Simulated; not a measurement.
# Th4Se4, a composed functional: a self-consistent calculation at fixed positions

Program: an electronic-structure code (development build), plane waves with its own PAW datasets. The cell is strained, with displaced atoms. It was generated, and needn't be a real material.

## Input

Lengths are in Å, energies in eV and positions fractional. Keys for the starting density, mixing and convergence are left out.

```yaml
crystal:
  lattice:
    - [-2.903516, 0.025513, 2.985788]
    - [2.94763, -6.001475, 2.978877]
    - [2.794001, 5.898872, 2.927298]
  atoms:
    - { symbol: Th, position: [0.014274, 0.248432, 0.727374] }
    - { symbol: Th, position: [0.051487, 0.759196, 0.238093] }
    - { symbol: Th, position: [0.454531, 0.209293, 0.229964] }
    - { symbol: Th, position: [0.468585, 0.753489, 0.774001] }
    - { symbol: Se, position: [0.037581, 0.976532, 0.009702] }
    - { symbol: Se, position: [0.948847, 0.531558, 0.523127] }
    - { symbol: Se, position: [0.509663, 0.017958, 0.50943] }
    - { symbol: Se, position: [0.481626, 0.540548, 0.030096] }
kpoints:
  mp_grid: { grid: [4, 3, 3], shift: [0.5, 0.5, 0.0] }
magnetization:
  spin_polarized: false
scf:
  occupations: { method: fermi_dirac }
  lower_state_search: "off"
hamiltonian:
  pseudopotentials: { kind: paw }
  xc: { exchange: { slater: 0.87, rpw86: 0.13 }, correlation: vwn5 }
basis:
  ecutwfc: 420
```

## Result

- Free energy: -73412.5384 eV per cell, -9176.5673 eV per atom (its zero depends on the PAW datasets)
- Energy extrapolated to zero smearing: -73412.4328 eV per cell
- Valence electrons: 112
- k-points at the start of the run: 18
- Spin: not polarised

Electrons near each atom are the smooth valence density's integral over a sphere (radii in Å: Th 1.40, Se 1.40). The spheres may overlap, only waves up to 11 Å⁻¹ are summed, and the values aren't ionic charges.

| Atom | Electrons |
|---|---|
| Th 1 | 8.63 |
| Th 2 | 8.85 |
| Th 3 | 8.69 |
| Th 4 | 8.78 |
| Se 5 | 15.66 |
| Se 6 | 15.27 |
| Se 7 | 15.41 |
| Se 8 | 15.48 |

Long-wave Fourier components of the smooth valence density, as the integral over the cell of the density times exp(-iG·r), in electrons:

| h k l | d, Å | Re | Im |
|---|---|---|---|
| 0 1 0 | 6.850 | 3.80 | 7.45 |
| 0 0 1 | 6.692 | 1.88 | -0.78 |
| 0 1 -1 | 5.948 | -0.26 | 8.60 |
| 1 0 0 | 4.163 | -0.91 | -5.45 |
| 0 1 1 | 4.116 | 1.16 | 4.32 |
| 0 2 -1 | 3.608 | 0.24 | 5.89 |
| 1 0 1 | 3.584 | -3.96 | -6.66 |
| 1 1 0 | 3.583 | -0.11 | -3.24 |
| 0 1 -2 | 3.538 | 1.45 | 0.68 |
| 1 -1 0 | 3.532 | -1.99 | -6.76 |
| 1 0 -1 | 3.488 | 1.53 | -11.5 |
| 1 -1 1 | 3.431 | 25.6 | 0.92 |
| 0 2 0 | 3.425 | 25.1 | -11.4 |
| 1 1 -1 | 3.390 | 28.6 | 1.74 |

This state isn't known to be the ground state.
